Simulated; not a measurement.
# Cr3Si6, a composed functional: a self-consistent calculation at fixed positions

Program: an electronic-structure code (development build), plane waves with its own PAW datasets. The cell matches entry 1563781 of the Crystallography Open Database, at 0.988 times its volume per atom.

## Input

Lengths are in Å, energies in eV and positions fractional. Keys for the starting density, mixing and convergence are left out.

```yaml
crystal:
  lattice:
    - [4.411264, 0.0, 0.0]
    - [-2.205632, 3.820267, 0.0]
    - [0.0, 0.0, 6.34095]
  atoms:
    - { symbol: Cr, position: [0.5, 0.5, 0.16667] }
    - { symbol: Cr, position: [0.0, 0.5, 0.83333] }
    - { symbol: Cr, position: [0.5, 0.0, 0.5] }
    - { symbol: Si, position: [0.16559, 0.33118, 0.5] }
    - { symbol: Si, position: [0.83441, 0.16559, 0.16667] }
    - { symbol: Si, position: [0.66882, 0.83441, 0.83333] }
    - { symbol: Si, position: [0.83441, 0.66882, 0.5] }
    - { symbol: Si, position: [0.16559, 0.83441, 0.16667] }
    - { symbol: Si, position: [0.33118, 0.16559, 0.83333] }
kpoints:
  mp_grid: { grid: [3, 3, 2], shift: [0, 0, 0] }
magnetization:
  spin_polarized: false
scf:
  occupations: { method: cold, width: 0.021 }
hamiltonian:
  pseudopotentials: { kind: paw }
  xc: { exchange: pbesol, correlation: pbesol, exx: { coeff: 0.408 } }
basis:
  ecutwfc: 420
```

## Result

The hybrid ran on the mesh above. Its free energy and density were then corrected to a 5×5×3 mesh, by adding the change that a PBEsol run showed between the two meshes.

- Free energy: -13858.8214 eV per cell, -1539.8690 eV per atom (its zero depends on the PAW datasets)
- Valence electrons: 66
- k-points at the start of the run: 6
- Spin: not polarised

Electrons near each atom are the smooth valence density's integral over a sphere (radii in Å: Cr 1.40, Si 1.40). The spheres may overlap, only waves up to 11 Å⁻¹ are summed, and the values aren't ionic charges.

| Atom | Electrons |
|---|---|
| Cr 1 | 14.05 |
| Cr 2 | 14.05 |
| Cr 3 | 14.05 |
| Si 4 | 3.91 |
| Si 5 | 3.91 |
| Si 6 | 3.91 |
| Si 7 | 3.91 |
| Si 8 | 3.91 |
| Si 9 | 3.91 |

Long-wave Fourier components of the smooth valence density, as the integral over the cell of the density times exp(-iG·r), in electrons:

| h k l | d, Å | Re | Im |
|---|---|---|---|
| 0 1 0 | 3.820 | -8.91 | 0.00 |
| 1 0 0 | 3.820 | -8.91 | 0.00 |
| 1 -1 0 | 3.820 | -8.91 | 0.00 |
| 0 1 1 | 3.272 | -17.4 | 0.00 |
| 0 1 -1 | 3.272 | -17.4 | 0.00 |
| 1 0 1 | 3.272 | 8.68 | 15.0 |
| 1 0 -1 | 3.272 | 8.68 | -15.0 |
| 1 -1 1 | 3.272 | 8.68 | -15.0 |
| 1 -1 -1 | 3.272 | 8.68 | 15.0 |
| 0 1 2 | 2.440 | 15.1 | 0.00 |
| 0 1 -2 | 2.440 | 15.1 | 0.00 |
| 1 0 2 | 2.440 | -7.56 | 13.1 |
| 1 0 -2 | 2.440 | -7.56 | -13.1 |
| 1 -1 2 | 2.440 | -7.56 | -13.1 |

This state isn't known to be the ground state. Spin polarisation was switched off, and a magnetic state may lie much lower.
